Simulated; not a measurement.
# O8Ag6As2, LDA: a self-consistent calculation at fixed positions

Program: an electronic-structure code (development build), plane waves with its own PAW datasets. The cell is a slab in vacuum. It was generated, and needn't be a real material.

## Input

Lengths are in Å, energies in eV and positions fractional. Keys for the starting density, mixing and convergence are left out.

```yaml
crystal:
  lattice:
    - [6.005057, 0.0, 0.0]
    - [-0.080323, -6.043501, 0.0]
    - [0.0, 0.0, 16.386327]
  atoms:
    - { symbol: O, position: [0.348622, 0.347029, 0.105536] }
    - { symbol: O, position: [0.16241, 0.851774, 0.024762] }
    - { symbol: O, position: [0.638329, 0.682216, 0.097891] }
    - { symbol: O, position: [0.848084, 0.156124, 0.028733] }
    - { symbol: O, position: [0.641489, 0.347999, 0.21765] }
    - { symbol: O, position: [0.831993, 0.864275, 0.289713] }
    - { symbol: O, position: [0.357855, 0.653427, 0.209001] }
    - { symbol: O, position: [0.141645, 0.185425, 0.282665] }
    - { symbol: Ag, position: [0.242001, 0.534079, 0.343279] }
    - { symbol: Ag, position: [0.017613, 0.765197, 0.154831] }
    - { symbol: Ag, position: [0.785918, 0.498019, 0.33461] }
    - { symbol: Ag, position: [0.004365, 0.25491, 0.1484] }
    - { symbol: Ag, position: [0.49367, 0.999881, 0.065205] }
    - { symbol: Ag, position: [0.475842, 0.008652, 0.242955] }
    - { symbol: As, position: [0.999174, 0.022141, 0.338613] }
    - { symbol: As, position: [0.509042, 0.512465, 0.159388] }
kpoints:
  mp_grid: { grid: [3, 3, 1], shift: [0.0, 0.0, 0.0] }
magnetization:
  spin_polarized: false
scf:
  occupations: { method: fermi_dirac, width: 0.0405 }
  lower_state_search: "off"
hamiltonian:
  pseudopotentials: { kind: paw }
  xc: lda
basis:
  ecutwfc: 420
```

## Result

- Free energy: -58713.7761 eV per cell, -3669.6110 eV per atom (its zero depends on the PAW datasets)
- Energy extrapolated to zero smearing: -58713.7253 eV per cell
- Valence electrons: 192
- k-points at the start of the run: 5
- Spin: not polarised

Electrons near each atom are the smooth valence density's integral over a sphere (radii in Å: O 0.95, Ag 1.40, As 1.40). The spheres may overlap, only waves up to 11 Å⁻¹ are summed, and the values aren't ionic charges.

| Atom | Electrons |
|---|---|
| O 1 | 5.75 |
| O 2 | 5.22 |
| O 3 | 5.76 |
| O 4 | 5.22 |
| O 5 | 5.83 |
| O 6 | 5.79 |
| O 7 | 6.03 |
| O 8 | 5.80 |
| Ag 9 | 17.85 |
| Ag 10 | 17.84 |
| Ag 11 | 17.89 |
| Ag 12 | 17.89 |
| Ag 13 | 17.81 |
| Ag 14 | 17.90 |
| As 15 | 16.04 |
| As 16 | 18.61 |

Long-wave Fourier components of the smooth valence density, as the integral over the cell of the density times exp(-iG·r), in electrons:

| h k l | d, Å | Re | Im |
|---|---|---|---|
| 0 0 1 | 16.386 | 41.5 | -145 |
| 0 0 2 | 8.193 | -51.2 | -31.2 |
| 0 1 0 | 6.043 | 1.68 | 1.09 |
| 1 0 0 | 6.005 | 3.55 | -5.16 |
| 0 1 1 | 5.670 | 19.9 | 6.17 |
| 0 1 -1 | 5.670 | 18.8 | -6.80 |
| 1 0 1 | 5.638 | -18.9 | -5.85 |
| 1 0 -1 | 5.638 | -11.6 | 2.73 |
| 0 0 3 | 5.462 | 10.4 | -13.5 |
| 0 1 2 | 4.864 | 12.3 | -11.4 |
| 0 1 -2 | 4.864 | 13.4 | 12.3 |
| 1 0 2 | 4.843 | -5.77 | 19.9 |
| 1 0 -2 | 4.843 | -1.19 | -18.6 |
| 1 -1 0 | 4.288 | -0.82 | 2.00 |

This state isn't known to be the ground state.
